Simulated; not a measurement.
# Cs2Ni2Br6, PBE: a self-consistent calculation at fixed positions

Program: an electronic-structure code (development build), plane waves with its own PAW datasets. The cell is strained, with displaced atoms. It was generated, and needn't be a real material.

## Input

Lengths are in Å, energies in eV and positions fractional. Keys for the starting density, mixing and convergence are left out.

```yaml
crystal:
  lattice:
    - [7.689169, 0.148021, -0.100006]
    - [-3.716395, 6.471776, -0.211457]
    - [-0.083468, -0.251981, 6.206382]
  atoms:
    - { symbol: Cs, position: [0.345826, 0.662922, 0.751416] }
    - { symbol: Cs, position: [0.671801, 0.344049, 0.252579] }
    - { symbol: Ni, position: [0.992725, 0.003942, 0.016] }
    - { symbol: Ni, position: [0.001157, 0.996061, 0.505256] }
    - { symbol: Br, position: [0.151139, 0.308437, 0.232367] }
    - { symbol: Br, position: [0.84238, 0.167738, 0.772497] }
    - { symbol: Br, position: [0.682128, 0.835856, 0.237051] }
    - { symbol: Br, position: [0.843385, 0.668378, 0.751802] }
    - { symbol: Br, position: [0.159224, 0.854295, 0.234535] }
    - { symbol: Br, position: [0.326087, 0.154882, 0.766672] }
kpoints:
  mp_grid: { grid: [3, 3, 3], shift: [0.0, 0.5, 0.5] }
magnetization:
  spin_polarized: false
scf:
  occupations: { method: fermi_dirac }
  lower_state_search: "off"
hamiltonian:
  pseudopotentials: { kind: paw }
  xc: pbe
basis:
  ecutwfc: 420
```

## Result

- Free energy: -39728.5037 eV per cell, -3972.8504 eV per atom (its zero depends on the PAW datasets)
- Energy extrapolated to zero smearing: -39728.3037 eV per cell
- Valence electrons: 96
- k-points at the start of the run: 14
- Spin: not polarised

Electrons near each atom are the smooth valence density's integral over a sphere (radii in Å: Cs 1.40, Ni 1.38, Br 1.40). The spheres may overlap, only waves up to 11 Å⁻¹ are summed, and the values aren't ionic charges.

| Atom | Electrons |
|---|---|
| Cs 1 | 6.68 |
| Cs 2 | 6.68 |
| Ni 3 | 17.39 |
| Ni 4 | 17.10 |
| Br 5 | 6.11 |
| Br 6 | 6.05 |
| Br 7 | 6.07 |
| Br 8 | 6.04 |
| Br 9 | 6.08 |
| Br 10 | 6.04 |

Long-wave Fourier components of the smooth valence density, as the integral over the cell of the density times exp(-iG·r), in electrons:

| h k l | d, Å | Re | Im |
|---|---|---|---|
| 1 0 0 | 6.732 | 34.3 | 1.29 |
| 0 1 0 | 6.526 | 33.9 | -0.49 |
| 1 -1 0 | 6.516 | 34.8 | -0.16 |
| 0 0 1 | 6.190 | 3.00 | -1.07 |
| 1 0 -1 | 4.705 | -1.54 | 2.30 |
| 0 1 -1 | 4.681 | 2.61 | 0.43 |
| 1 -1 1 | 4.532 | -1.55 | 0.00 |
| 1 -1 -1 | 4.445 | 1.91 | 4.29 |
| 1 0 1 | 4.421 | 2.36 | -1.44 |
| 0 1 1 | 4.322 | -0.83 | -3.17 |
| 1 1 0 | 3.848 | 30.4 | -1.48 |
| 2 -1 0 | 3.841 | 30.2 | 0.23 |
| 1 -2 0 | 3.727 | 30.1 | -0.20 |
| 1 1 -1 | 3.396 | 0.23 | 0.97 |

This state isn't known to be the ground state. Spin polarisation was switched off, and a magnetic state may lie much lower.
